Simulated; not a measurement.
# Ni2Br2, r2SCAN with spin-orbit coupling: a self-consistent calculation at fixed positions

Program: an electronic-structure code (development build), plane waves with its own PAW datasets. The cell is a known structure type with other elements put in, at an estimated volume. It was generated, and needn't be a real material.

## Input

Lengths are in Å, energies in eV and positions fractional. Keys for the starting density, mixing and convergence are left out.

```yaml
crystal:
  lattice:
    - [3.31742, 0.0, 0.0]
    - [-1.65871, 2.872976, 0.0]
    - [-1.65871, 0.957659, 8.861038]
  atoms:
    - { symbol: Ni, position: [0.2092, 0.7908, 0.6276], spin: 2, spin_axis: [-0.18297, 0.10564, 0.97743] }
    - { symbol: Ni, position: [0.7908, 0.2092, 0.3724], spin: -2, spin_axis: [-0.18297, 0.10564, 0.97743] }
    - { symbol: Br, position: [0.3917, 0.6083, 0.1751] }
    - { symbol: Br, position: [0.6083, 0.3917, 0.8249] }
kpoints:
  mp_grid: { grid: [6, 6, 2], shift: [0.5, 0.5, 0.5] }
magnetization:
  noncollinear: true
  spin_orbit: true
scf:
  occupations: { method: fermi_dirac }
hamiltonian:
  pseudopotentials: { kind: paw_fr }
  xc: r2scan
basis:
  ecutwfc: 500
```

## Result

- Free energy: -17265.8569 eV per cell, -4316.4642 eV per atom (its zero depends on the PAW datasets)
- Energy extrapolated to zero smearing: -17265.8548 eV per cell
- Valence electrons: 50
- k-points at the start of the run: 72
- Spin: spinor wavefunctions
- Total spin moment of the cell: about (0.0, 0.0, 0.0) μB

Electrons near each atom are the smooth valence density's integral over a sphere (radii in Å: Ni 1.38, Br 1.40). The spheres may overlap, only waves up to 11 Å⁻¹ are summed, and the values aren't ionic charges. The spin moments are the program's own, under a smooth weight round each atom that overlaps its neighbours', so an atom can show some of a neighbour's spin and they needn't add up to the total.

| Atom | Electrons | Spin moment (x, y, z), μB |
|---|---|---|
| Ni 1 | 16.99 | -0.24, 0.14, 1.30 |
| Ni 2 | 16.99 | 0.24, -0.14, -1.30 |
| Br 3 | 6.16 | 0.03, -0.02, -0.17 |
| Br 4 | 6.16 | -0.03, 0.02, 0.17 |

Long-wave Fourier components of the smooth valence density, as its integral over the cell times exp(-iG·r), in electrons:

| h k l | d, Å | Re | Im |
|---|---|---|---|
| 0 0 1 | 8.861 | -18.3 | 0.00 |
| 0 0 2 | 4.431 | -6.45 | 0.00 |
| 0 0 3 | 2.954 | 14.2 | 0.00 |
| 0 1 0 | 2.856 | 2.67 | 0.00 |
| 1 0 0 | 2.856 | 2.67 | 0.00 |
| 1 -1 -1 | 2.856 | 2.67 | 0.00 |
| 0 1 1 | 2.808 | -21.7 | 0.00 |
| 1 0 -1 | 2.808 | -21.7 | 0.00 |
| 1 -1 0 | 2.808 | -21.7 | 0.00 |
| 0 1 -1 | 2.637 | 9.16 | 0.00 |
| 1 0 1 | 2.637 | 9.16 | 0.00 |
| 1 -1 -2 | 2.637 | 9.16 | 0.00 |
| 0 1 2 | 2.527 | 27.3 | 0.00 |
| 1 0 -2 | 2.527 | 27.3 | 0.00 |

This state isn't known to be the ground state.
